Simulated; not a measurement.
# SbBa2F6Dy, r2SCAN: a self-consistent calculation at fixed positions

Program: an electronic-structure code (development build), plane waves with its own PAW datasets. The cell is a known structure type with other elements put in, at an estimated volume. It was generated, and needn't be a real material.

## Input

Lengths are in Å, energies in eV and positions fractional. Keys for the starting density, mixing and convergence are left out.

```yaml
crystal:
  lattice:
    - [0.0, 4.413648, 4.413648]
    - [4.413648, 0.0, 4.413648]
    - [4.413648, 4.413648, 0.0]
  atoms:
    - { symbol: Sb, position: [0.0, 0.0, 0.0] }
    - { symbol: Ba, position: [0.25, 0.25, 0.25] }
    - { symbol: Ba, position: [0.75, 0.75, 0.75] }
    - { symbol: F, position: [0.765, 0.235, 0.235] }
    - { symbol: F, position: [0.235, 0.765, 0.235] }
    - { symbol: F, position: [0.235, 0.765, 0.765] }
    - { symbol: F, position: [0.765, 0.235, 0.765] }
    - { symbol: F, position: [0.235, 0.235, 0.765] }
    - { symbol: F, position: [0.765, 0.765, 0.235] }
    - { symbol: Dy, position: [0.5, 0.5, 0.5] }
kpoints:
  mp_grid: { grid: [4, 4, 4], shift: [0.0, 0.0, 0.0] }
magnetization:
  spin_polarized: false
scf:
  occupations: { method: fermi_dirac, width: 0.0801 }
  lower_state_search: standard
hamiltonian:
  pseudopotentials: { kind: paw }
  xc: r2scan
basis:
  ecutwfc: 500
```

## Result

- Free energy: -33904.9114 eV per cell, -3390.4911 eV per atom (its zero depends on the PAW datasets)
- Energy extrapolated to zero smearing: -33904.7051 eV per cell
- Valence electrons: 97
- k-points at the start of the run: 36 (the crystal's symmetry wasn't imposed)
- Spin: not polarised

Electrons near each atom are the smooth valence density's integral over a sphere (radii in Å: Sb 1.40, Ba 1.40, F 0.96, Dy 1.40). The spheres may overlap, only waves up to 11 Å⁻¹ are summed, and the values aren't ionic charges.

| Atom | Electrons |
|---|---|
| Sb 1 | 13.49 |
| Ba 2 | 7.43 |
| Ba 3 | 7.43 |
| F 4 | 6.77 |
| F 5 | 6.77 |
| F 6 | 6.77 |
| F 7 | 6.77 |
| F 8 | 6.77 |
| F 9 | 6.77 |
| Dy 10 | 18.05 |

Long-wave Fourier components of the smooth valence density, as its integral over the cell times exp(-iG·r), in electrons:

| h k l | d, Å | Re | Im |
|---|---|---|---|
| 0 0 1 | 5.096 | -0.94 | 0.00 |
| 0 1 0 | 5.096 | -0.94 | 0.00 |
| 1 0 0 | 5.096 | -0.94 | 0.00 |
| 1 1 1 | 5.096 | -0.94 | 0.00 |
| 0 1 1 | 4.414 | 28.2 | 0.00 |
| 1 0 1 | 4.414 | 28.2 | 0.00 |
| 1 1 0 | 4.414 | 28.2 | 0.00 |
| 0 1 -1 | 3.121 | 18.7 | 0.00 |
| 1 0 -1 | 3.121 | 18.7 | 0.00 |
| 1 1 2 | 3.121 | 18.7 | 0.00 |
| 1 2 1 | 3.121 | 18.7 | 0.00 |
| 1 -1 0 | 3.121 | 18.7 | 0.00 |
| 2 1 1 | 3.121 | 18.7 | 0.00 |
| 1 1 -1 | 2.662 | -4.69 | 0.00 |

This state isn't known to be the ground state.
